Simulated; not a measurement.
# ZnZrCu, PBE: a self-consistent calculation at fixed positions

Program: an electronic-structure code (development build), plane waves with its own PAW datasets. The system is an isolated atom, molecule or cluster in a periodic box.

## Input

Lengths are in Å, energies in eV and positions fractional. Keys for the starting density, mixing and convergence are left out.

```yaml
crystal:
  lattice:
    - [12.362229, 0.0, 0.0]
    - [0.0, 11.524931, 0.0]
    - [0.0, 0.0, 12.479137]
  atoms:
    - { symbol: Zn, position: [0.411091704, 0.568768272, 0.398257988] }
    - { symbol: Zr, position: [0.597975742, 0.431231728, 0.504355673] }
    - { symbol: Cu, position: [0.402024258, 0.47884902, 0.601742012] }
kpoints:
  mp_grid: { grid: [1, 1, 1], shift: [0.0, 0.0, 0.0] }
magnetization:
  spin_polarized: false
scf:
  occupations: { method: gaussian, width: 0.0126 }
  lower_state_search: "off"
hamiltonian:
  pseudopotentials: { kind: paw }
  xc: pbe
basis:
  ecutwfc: 420
```

## Result

- Free energy: -14119.3744 eV per cell, -4706.4581 eV per atom (its zero depends on the PAW datasets)
- Energy extrapolated to zero smearing: -14119.3705 eV per cell
- Valence electrons: 43
- k-points at the start of the run: 1
- Spin: not polarised

Electrons near each atom are the smooth valence density's integral over a sphere (radii in Å: Zn 1.40, Zr 1.40, Cu 1.40). The spheres may overlap, only waves up to 11 Å⁻¹ are summed, and the values aren't ionic charges.

| Atom | Electrons |
|---|---|
| Zn 1 | 10.87 |
| Zr 2 | 9.67 |
| Cu 3 | 18.11 |

Long-wave Fourier components of the smooth valence density, as its integral over the cell times exp(-iG·r), in electrons:

| h k l | d, Å | Re | Im |
|---|---|---|---|
| 0 0 1 | 12.479 | -35.7 | 4.50 |
| 1 0 0 | 12.362 | -34.5 | -10.4 |
| 0 1 0 | 11.525 | -39.2 | -2.27 |
| 1 0 1 | 8.783 | 31.1 | 3.79 |
| 1 0 -1 | 8.783 | 26.1 | 10.6 |
| 0 1 1 | 8.467 | 36.9 | -2.38 |
| 0 1 -1 | 8.467 | 28.0 | 7.47 |
| 1 1 0 | 8.430 | 35.1 | 12.0 |
| 1 -1 0 | 8.430 | 27.9 | 8.72 |
| 1 1 1 | 6.985 | -35.7 | -7.54 |
| 1 1 -1 | 6.985 | -22.9 | -10.8 |
| 1 -1 1 | 6.985 | -22.0 | 0.56 |
| 1 -1 -1 | 6.985 | -23.7 | -11.4 |
| 0 0 2 | 6.240 | 17.9 | -7.14 |

This state isn't known to be the ground state.
